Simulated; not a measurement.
# Tm2N2, PBE +U: a self-consistent calculation at fixed positions

Program: an electronic-structure code (development build), plane waves with its own PAW datasets. The cell is a known structure type with other elements put in, at an estimated volume. It was generated, and needn't be a real material.

## Input

Lengths are in Å, energies in eV and positions fractional. Keys for the starting density, mixing and convergence are left out.

```yaml
crystal:
  lattice:
    - [2.3537543, 2.3537543, 0.0]
    - [-2.3537543, 2.3537543, 0.0]
    - [0.0, 0.0, 4.7075086]
  atoms:
    - { symbol: Tm, position: [0.0, 0.0, 0.0], spin: 2.0 }
    - { symbol: Tm, position: [0.5, 0.5, 0.5], spin: 2.0 }
    - { symbol: "N", position: [0.0, 0.0, 0.5] }
    - { symbol: "N", position: [0.5, 0.5, 0.0] }
kpoints:
  mp_grid: { grid: [5, 5, 4], shift: [0.5, 0.5, 0.5] }
magnetization:
  spin_polarized: true
scf:
  occupations: { method: fermi_dirac }
hamiltonian:
  pseudopotentials: { kind: paw }
  xc: pbe
  hubbard:
    sites: [{ species: Tm, l: f, u_eff: 2.1 }]
    projectors: all-electron-ortho-atomic
basis:
  ecutwfc: 420
```

## Result

- Free energy: -26595.7375 eV per cell, -6648.9344 eV per atom (its zero depends on the PAW datasets)
- Energy extrapolated to zero smearing: -26595.7281 eV per cell
- Valence electrons: 56
- k-points at the start of the run: 50 (the crystal's symmetry wasn't imposed)
- Spin: collinear
- Total spin moment of the cell: about 4.0 μB

Electrons near each atom are the smooth valence density's integral over a sphere (radii in Å: Tm 1.40, N 1.02). The spheres may overlap, only waves up to 11 Å⁻¹ are summed, and the values aren't ionic charges. The spin moments are the program's own, from other spheres that don't overlap.

| Atom | Electrons | Spin moment, μB |
|---|---|---|
| Tm 1 | 21.04 | 1.90 |
| Tm 2 | 21.03 | 1.90 |
| N 3 | 4.95 | 0.04 |
| N 4 | 4.95 | 0.04 |

Long-wave Fourier components of the smooth valence density, as its integral over the cell times exp(-iG·r), in electrons:

| h k l | d, Å | Re | Im |
|---|---|---|---|
| 1 0 1 | 2.718 | 23.0 | 0.00 |
| 1 0 -1 | 2.718 | 23.0 | 0.00 |
| 0 1 1 | 2.718 | 23.0 | 0.00 |
| 0 1 -1 | 2.718 | 23.0 | 0.00 |
| 0 0 2 | 2.354 | 32.0 | 0.00 |
| 1 1 0 | 2.354 | 32.0 | 0.00 |
| 1 -1 0 | 2.354 | 32.0 | 0.00 |
| 0 2 0 | 1.664 | 21.2 | 0.00 |
| 1 1 2 | 1.664 | 21.2 | 0.00 |
| 1 1 -2 | 1.664 | 21.2 | 0.00 |
| 1 -1 2 | 1.664 | 21.2 | 0.00 |
| 1 -1 -2 | 1.664 | 21.2 | 0.00 |
| 2 0 0 | 1.664 | 21.2 | 0.00 |
| 2 -1 1 | 1.419 | 13.0 | 0.00 |

A later search on this cell and these settings reached a state 1.6 meV per atom lower, so the state above isn't the ground state. An open f shell has many self-consistent states, and a run often ends in a higher one.
